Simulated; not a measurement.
# Ni4W4Ti4, r2SCAN: a self-consistent calculation at fixed positions

Program: an electronic-structure code (development build), plane waves with its own PAW datasets. The cell is a known structure type with other elements put in, then strained and with its atoms displaced. It was generated, and needn't be a real material.

## Input

Lengths are in Å, energies in eV and positions fractional. Keys for the starting density, mixing and convergence are left out.

```yaml
crystal:
  lattice:
    - [6.339472, 0.10243, 0.017881]
    - [0.116906, 7.390174, -0.098138]
    - [0.010672, -0.051322, 3.737943]
  atoms:
    - { symbol: Ni, position: [0.132723, 0.554527, 0.257482] }
    - { symbol: Ni, position: [0.856904, 0.44336, 0.753936] }
    - { symbol: Ni, position: [0.641045, 0.935302, 0.254018] }
    - { symbol: Ni, position: [0.358572, 0.065859, 0.756604] }
    - { symbol: W, position: [0.759117, 0.623181, 0.2454] }
    - { symbol: W, position: [0.234353, 0.376159, 0.752103] }
    - { symbol: W, position: [0.275085, 0.880335, 0.249061] }
    - { symbol: W, position: [0.727385, 0.121776, 0.753272] }
    - { symbol: Ti, position: [0.02886, 0.170147, 0.260091] }
    - { symbol: Ti, position: [0.986019, 0.820045, 0.742813] }
    - { symbol: Ti, position: [0.518327, 0.319676, 0.24625] }
    - { symbol: Ti, position: [0.47503, 0.675561, 0.756792] }
kpoints:
  mp_grid: { grid: [3, 3, 5], shift: [0.0, 0.5, 0.0] }
magnetization:
  spin_polarized: false
scf:
  occupations: { method: fermi_dirac }
  lower_state_search: "off"
hamiltonian:
  pseudopotentials: { kind: paw }
  xc: r2scan
basis:
  ecutwfc: 500
```

## Result

- Free energy: -74983.6353 eV per cell, -6248.6363 eV per atom (its zero depends on the PAW datasets)
- Energy extrapolated to zero smearing: -74983.4190 eV per cell
- Valence electrons: 176
- k-points at the start of the run: 23
- Spin: not polarised

Electrons near each atom are the smooth valence density's integral over a sphere (radii in Å: Ni 1.38, W 1.40, Ti 1.40). The spheres may overlap, only waves up to 11 Å⁻¹ are summed, and the values aren't ionic charges.

| Atom | Electrons |
|---|---|
| Ni 1 | 18.25 |
| Ni 2 | 18.25 |
| Ni 3 | 18.31 |
| Ni 4 | 18.33 |
| W 5 | 12.77 |
| W 6 | 12.77 |
| W 7 | 12.76 |
| W 8 | 12.70 |
| Ti 9 | 11.04 |
| Ti 10 | 11.02 |
| Ti 11 | 11.11 |
| Ti 12 | 11.10 |

Long-wave Fourier components of the smooth valence density, as its integral over the cell times exp(-iG·r), in electrons:

| h k l | d, Å | Re | Im |
|---|---|---|---|
| 0 1 0 | 7.385 | -0.11 | -0.32 |
| 1 0 0 | 6.337 | -1.21 | -0.68 |
| 1 1 0 | 4.887 | -26.3 | -0.63 |
| 1 -1 0 | 4.735 | -22.5 | -1.32 |
| 0 0 1 | 3.737 | 0.18 | -0.01 |
| 0 2 0 | 3.693 | 24.0 | -0.77 |
| 0 1 -1 | 3.371 | -16.1 | 0.24 |
| 0 1 1 | 3.299 | 15.5 | -1.16 |
| 1 2 0 | 3.236 | 0.79 | 0.49 |
| 1 0 1 | 3.228 | -1.20 | 0.24 |
| 1 0 -1 | 3.210 | -2.26 | 0.38 |
| 2 0 0 | 3.168 | -11.2 | -1.49 |
| 1 -2 0 | 3.147 | 4.13 | 0.90 |
| 1 1 -1 | 2.987 | -14.9 | -2.88 |

This state isn't known to be the ground state.
